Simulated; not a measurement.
# K4Ge10, PBE: a self-consistent calculation at fixed positions

Program: an electronic-structure code (development build), plane waves with its own PAW datasets. The cell is a known structure type with other elements put in, at an estimated volume. It was generated, and needn't be a real material.

## Input

Lengths are in Å, energies in eV and positions fractional. Keys for the starting density, mixing and convergence are left out.

```yaml
crystal:
  lattice:
    - [5.344863, 0.0, 0.0]
    - [0.0, 5.344863, 0.0]
    - [0.0, 0.0, 10.439785]
  atoms:
    - { symbol: K, position: [0.25, 0.25, 0.3509] }
    - { symbol: K, position: [0.25, 0.25, 0.8509] }
    - { symbol: K, position: [0.75, 0.75, 0.6491] }
    - { symbol: K, position: [0.75, 0.75, 0.1491] }
    - { symbol: Ge, position: [0.25, 0.50693, 0.10307] }
    - { symbol: Ge, position: [0.99307, 0.25, 0.60307] }
    - { symbol: Ge, position: [0.25, 0.99307, 0.10307] }
    - { symbol: Ge, position: [0.50693, 0.25, 0.60307] }
    - { symbol: Ge, position: [0.75, 0.49307, 0.89693] }
    - { symbol: Ge, position: [0.49307, 0.75, 0.39693] }
    - { symbol: Ge, position: [0.75, 0.00693, 0.89693] }
    - { symbol: Ge, position: [0.00693, 0.75, 0.39693] }
    - { symbol: Ge, position: [0.75, 0.25, 0.25] }
    - { symbol: Ge, position: [0.25, 0.75, 0.75] }
kpoints:
  mp_grid: { grid: [4, 4, 2], shift: [0.5, 0.5, 0.5] }
magnetization:
  spin_polarized: false
scf:
  occupations: { method: fermi_dirac }
  lower_state_search: "off"
hamiltonian:
  pseudopotentials: { kind: paw }
  xc: pbe
basis:
  ecutwfc: 420
```

## Result

- Free energy: -49089.3929 eV per cell, -3506.3852 eV per atom (its zero depends on the PAW datasets)
- Energy extrapolated to zero smearing: -49089.2337 eV per cell
- Valence electrons: 176
- k-points at the start of the run: 3
- Spin: not polarised

Electrons near each atom are the smooth valence density's integral over a sphere (radii in Å: K 1.40, Ge 1.40). The spheres may overlap, only waves up to 11 Å⁻¹ are summed, and the values aren't ionic charges.

| Atom | Electrons |
|---|---|
| K 1 | 8.15 |
| K 2 | 8.15 |
| K 3 | 8.15 |
| K 4 | 8.15 |
| Ge 5 | 12.71 |
| Ge 6 | 12.71 |
| Ge 7 | 12.71 |
| Ge 8 | 12.71 |
| Ge 9 | 12.71 |
| Ge 10 | 12.71 |
| Ge 11 | 12.71 |
| Ge 12 | 12.71 |
| Ge 13 | 12.56 |
| Ge 14 | 12.56 |

Long-wave Fourier components of the smooth valence density, as its integral over the cell times exp(-iG·r), in electrons:

| h k l | d, Å | Re | Im |
|---|---|---|---|
| 0 0 2 | 5.220 | -6.39 | 0.00 |
| 0 1 1 | 4.758 | 6.14 | 0.00 |
| 0 1 -1 | 4.758 | -6.14 | 0.00 |
| 1 0 1 | 4.758 | -6.14 | 0.00 |
| 1 0 -1 | 4.758 | 6.14 | 0.00 |
| 1 1 0 | 3.779 | 1.26 | 0.00 |
| 1 -1 0 | 3.779 | -1.26 | 0.00 |
| 0 1 2 | 3.734 | -16.8 | 0.00 |
| 0 1 -2 | 3.734 | 16.8 | 0.00 |
| 1 0 2 | 3.734 | -16.8 | 0.00 |
| 1 0 -2 | 3.734 | 16.8 | 0.00 |
| 1 1 2 | 3.061 | -12.3 | 0.00 |
| 1 1 -2 | 3.061 | -12.3 | 0.00 |
| 1 -1 2 | 3.061 | 12.3 | 0.00 |

This state isn't known to be the ground state.
